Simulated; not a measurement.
# Mg4Ge4O12N, PBE: a self-consistent calculation at fixed positions

Program: an electronic-structure code (development build), plane waves with its own PAW datasets. The cell is a crystal's, with a point defect. It was generated, and needn't be a real material. It carries a charge of -2 e.

## Input

Lengths are in Å, energies in eV and positions fractional. Keys for the starting density, mixing and convergence are left out.

```yaml
crystal:
  lattice:
    - [7.619811, 4.275792, 0.039384]
    - [-2.527285, 4.253878, 0.213893]
    - [-2.614565, 1.596714, 4.745188]
  atoms:
    - { symbol: Mg, position: [0.184225, 0.439521, 0.080005] }
    - { symbol: Mg, position: [0.686608, 0.933764, 0.087254] }
    - { symbol: Mg, position: [0.318961, 0.01853, 0.923041] }
    - { symbol: Mg, position: [0.807668, 0.555027, 0.887777] }
    - { symbol: Ge, position: [0.071536, 0.760142, 0.4546] }
    - { symbol: Ge, position: [0.574265, 0.265966, 0.458142] }
    - { symbol: Ge, position: [0.420445, 0.721796, 0.53255] }
    - { symbol: Ge, position: [0.908654, 0.232209, 0.523793] }
    - { symbol: O, position: [0.284612, 0.505645, 0.717595] }
    - { symbol: O, position: [0.788291, 0.035344, 0.714616] }
    - { symbol: O, position: [0.098066, 0.948453, 0.75224] }
    - { symbol: O, position: [0.605289, 0.411078, 0.717649] }
    - { symbol: O, position: [0.478614, 0.954214, 0.721816] }
    - { symbol: O, position: [0.972778, 0.455205, 0.731195] }
    - { symbol: O, position: [0.22386, 0.984313, 0.270565] }
    - { symbol: O, position: [0.712128, 0.50724, 0.253122] }
    - { symbol: O, position: [0.391507, 0.553917, 0.276101] }
    - { symbol: O, position: [0.88699, 0.051267, 0.281301] }
    - { symbol: O, position: [0.026032, 0.523258, 0.278374] }
    - { symbol: O, position: [0.528193, 0.017354, 0.27616] }
    - { symbol: "N", position: [0.048926, 0.922058, 0.020852] }
kpoints:
  mp_grid: { grid: [2, 4, 4], shift: [0.0, 0.0, 0.5] }
magnetization:
  spin_polarized: false
scf:
  occupations: { method: fermi_dirac }
  lower_state_search: "off"
hamiltonian:
  pseudopotentials: { kind: paw }
  xc: pbe
total_charge: -2
basis:
  ecutwfc: 420
```

## Result

- Free energy: -32040.9912 eV per cell, -1525.7615 eV per atom (its zero depends on the PAW datasets)
- Energy extrapolated to zero smearing: -32040.9133 eV per cell
- Valence electrons: 175
- k-points at the start of the run: 16
- Spin: not polarised

Electrons near each atom are the smooth valence density's integral over a sphere (radii in Å: Mg 1.40, Ge 1.40, O 0.95, N 1.02). The spheres may overlap, only waves up to 11 Å⁻¹ are summed, and the values aren't ionic charges.

| Atom | Electrons |
|---|---|
| Mg 1 | 9.59 |
| Mg 2 | 9.94 |
| Mg 3 | 9.60 |
| Mg 4 | 9.41 |
| Ge 5 | 14.49 |
| Ge 6 | 14.68 |
| Ge 7 | 14.80 |
| Ge 8 | 15.22 |
| O 9 | 5.88 |
| O 10 | 6.00 |
| O 11 | 5.82 |
| O 12 | 5.85 |
| O 13 | 5.83 |
| O 14 | 5.82 |
| O 15 | 5.89 |
| O 16 | 5.90 |
| O 17 | 5.87 |
| O 18 | 5.84 |
| O 19 | 5.83 |
| O 20 | 5.81 |
| N 21 | 4.92 |

Long-wave Fourier components of the smooth valence density, as the integral over the cell of the density times exp(-iG·r), in electrons:

| h k l | d, Å | Re | Im |
|---|---|---|---|
| 1 0 0 | 8.358 | 3.51 | 0.37 |
| 1 0 -1 | 4.667 | 5.95 | -3.27 |
| 0 0 1 | 4.632 | -22.0 | -2.04 |
| 0 1 1 | 4.518 | 7.74 | 2.49 |
| 1 -1 -1 | 4.231 | 14.7 | -2.33 |
| 0 1 0 | 4.207 | 3.38 | 2.87 |
| 2 0 0 | 4.179 | 10.9 | -0.21 |
| 1 1 0 | 3.976 | 14.6 | 0.60 |
| 1 1 1 | 3.760 | -23.6 | -1.94 |
| 2 0 -1 | 3.680 | -22.9 | -5.07 |
| 1 0 1 | 3.629 | 2.78 | -3.24 |
| 1 -1 0 | 3.571 | -22.7 | -0.82 |
| 2 -1 -1 | 3.308 | 1.75 | -3.97 |
| 2 1 0 | 3.185 | 2.96 | 1.01 |

This state isn't known to be the ground state.
